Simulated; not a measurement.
# PdRb2Br6, a composed functional: a self-consistent calculation at fixed positions

Program: an electronic-structure code (development build), plane waves with its own PAW datasets. The cell is strained, with displaced atoms. It was generated, and needn't be a real material.

## Input

Lengths are in Å, energies in eV and positions fractional. Keys for the starting density, mixing and convergence are left out.

```yaml
crystal:
  lattice:
    - [0.072546, 5.008984, 5.002463]
    - [4.985269, 0.151621, 4.923388]
    - [5.098581, 5.04322, 0.03831]
  atoms:
    - { symbol: Pd, position: [0.000501, 0.998959, 0.005228] }
    - { symbol: Rb, position: [0.254011, 0.244565, 0.249203] }
    - { symbol: Rb, position: [0.754951, 0.747353, 0.752435] }
    - { symbol: Br, position: [0.747442, 0.251026, 0.253133] }
    - { symbol: Br, position: [0.249126, 0.744903, 0.254203] }
    - { symbol: Br, position: [0.246586, 0.755898, 0.753577] }
    - { symbol: Br, position: [0.754303, 0.244491, 0.753017] }
    - { symbol: Br, position: [0.239647, 0.243869, 0.754397] }
    - { symbol: Br, position: [0.751892, 0.750161, 0.251528] }
kpoints:
  mp_grid: { grid: [3, 3, 3], shift: [0.0, 0.5, 0.5] }
magnetization:
  spin_polarized: false
scf:
  occupations: { method: gaussian, width: 0.13 }
  lower_state_search: "off"
hamiltonian:
  pseudopotentials: { kind: paw }
  xc: { exchange: b88, correlation: pbe }
basis:
  ecutwfc: 420
```

## Result

- Free energy: -30328.1124 eV per cell, -3369.7903 eV per atom (its zero depends on the PAW datasets)
- Energy extrapolated to zero smearing: -30328.1088 eV per cell
- Valence electrons: 78
- k-points at the start of the run: 14
- Spin: not polarised

Electrons near each atom are the smooth valence density's integral over a sphere (radii in Å: Pd 1.40, Rb 1.40, Br 1.40). The spheres may overlap, only waves up to 11 Å⁻¹ are summed, and the values aren't ionic charges.

| Atom | Electrons |
|---|---|
| Pd 1 | 17.45 |
| Rb 2 | 7.47 |
| Rb 3 | 7.47 |
| Br 4 | 6.08 |
| Br 5 | 6.10 |
| Br 6 | 6.09 |
| Br 7 | 6.09 |
| Br 8 | 6.14 |
| Br 9 | 6.10 |

Long-wave Fourier components of the smooth valence density, as its integral over the cell times exp(-iG·r), in electrons:

| h k l | d, Å | Re | Im |
|---|---|---|---|
| 1 1 1 | 5.835 | 16.3 | -0.44 |
| 0 0 1 | 5.774 | 15.9 | -0.53 |
| 1 0 0 | 5.723 | 16.4 | -0.03 |
| 0 1 0 | 5.602 | 16.1 | 0.11 |
| 0 1 1 | 5.003 | 12.1 | -0.11 |
| 1 0 1 | 4.947 | 12.1 | 0.29 |
| 1 1 0 | 4.943 | 12.1 | -0.18 |
| 1 1 2 | 3.585 | 15.4 | -0.37 |
| 2 1 1 | 3.539 | 15.3 | -1.14 |
| 1 0 -1 | 3.532 | 15.3 | -0.39 |
| 1 2 1 | 3.501 | 15.2 | 0.12 |
| 0 1 -1 | 3.455 | 15.1 | 0.12 |
| 1 -1 0 | 3.453 | 15.1 | -0.57 |
| 0 1 2 | 3.042 | 11.3 | -0.69 |

This state isn't known to be the ground state.
